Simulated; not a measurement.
# O4Bi, r2SCAN: a self-consistent calculation at fixed positions

Program: an electronic-structure code (development build), plane waves with its own PAW datasets. The system is an isolated atom, molecule or cluster in a periodic box.

## Input

Lengths are in Å, energies in eV and positions fractional. Keys for the starting density, mixing and convergence are left out.

```yaml
crystal:
  lattice:
    - [11.560908, 0.0, 0.0]
    - [0.0, 11.560908, 0.0]
    - [0.0, 0.0, 11.560908]
  atoms:
    - { symbol: O, position: [0.336375465, 0.5, 0.40126797] }
    - { symbol: O, position: [0.5, 0.336375465, 0.40126797] }
    - { symbol: Bi, position: [0.5, 0.5, 0.5] }
    - { symbol: O, position: [0.663624535, 0.5, 0.40126797] }
    - { symbol: O, position: [0.5, 0.663624535, 0.40126797] }
kpoints:
  mp_grid: { grid: [1, 1, 1], shift: [0.0, 0.0, 0.0] }
magnetization:
  spin_polarized: true
scf:
  occupations: { method: fermi_dirac }
hamiltonian:
  pseudopotentials: { kind: paw }
  xc: r2scan
basis:
  ecutwfc: 500
```

## Result

- Free energy: -14670.0753 eV per cell, -2934.0151 eV per atom (its zero depends on the PAW datasets)
- Energy extrapolated to zero smearing: -14670.0700 eV per cell
- Valence electrons: 39
- k-points at the start of the run: 1 (the crystal's symmetry wasn't imposed)
- Spin: collinear
- Total spin moment of the cell: about 5.0 μB

Electrons near each atom are the smooth valence density's integral over a sphere (radii in Å: O 0.95, Bi 1.40). The spheres may overlap, only waves up to 11 Å⁻¹ are summed, and the values aren't ionic charges. The spin moments are the program's own, from other spheres that don't overlap.

| Atom | Electrons | Spin moment, μB |
|---|---|---|
| O 1 | 5.26 | 1.19 |
| O 2 | 5.28 | 1.14 |
| Bi 3 | 12.77 | -0.03 |
| O 4 | 5.26 | 1.20 |
| O 5 | 5.25 | 1.24 |

Long-wave Fourier components of the smooth valence density, as its integral over the cell times exp(-iG·r), in electrons:

| h k l | d, Å | Re | Im |
|---|---|---|---|
| 0 0 1 | 11.561 | -33.2 | -14.1 |
| 0 1 0 | 11.561 | -31.9 | -0.03 |
| 1 0 0 | 11.561 | -31.9 | 0.00 |
| 0 1 1 | 8.175 | 27.5 | 10.4 |
| 0 1 -1 | 8.175 | 27.5 | -10.3 |
| 1 0 1 | 8.175 | 27.4 | 10.4 |
| 1 0 -1 | 8.175 | 27.4 | -10.4 |
| 1 1 0 | 8.175 | 25.1 | 0.01 |
| 1 -1 0 | 8.175 | 25.1 | 0.00 |
| 1 1 1 | 6.675 | -22.0 | -6.88 |
| 1 1 -1 | 6.675 | -22.0 | 6.82 |
| 1 -1 1 | 6.675 | -22.0 | -6.82 |
| 1 -1 -1 | 6.675 | -22.0 | 6.87 |
| 0 0 2 | 5.780 | 19.1 | 21.1 |

This state isn't known to be the ground state.
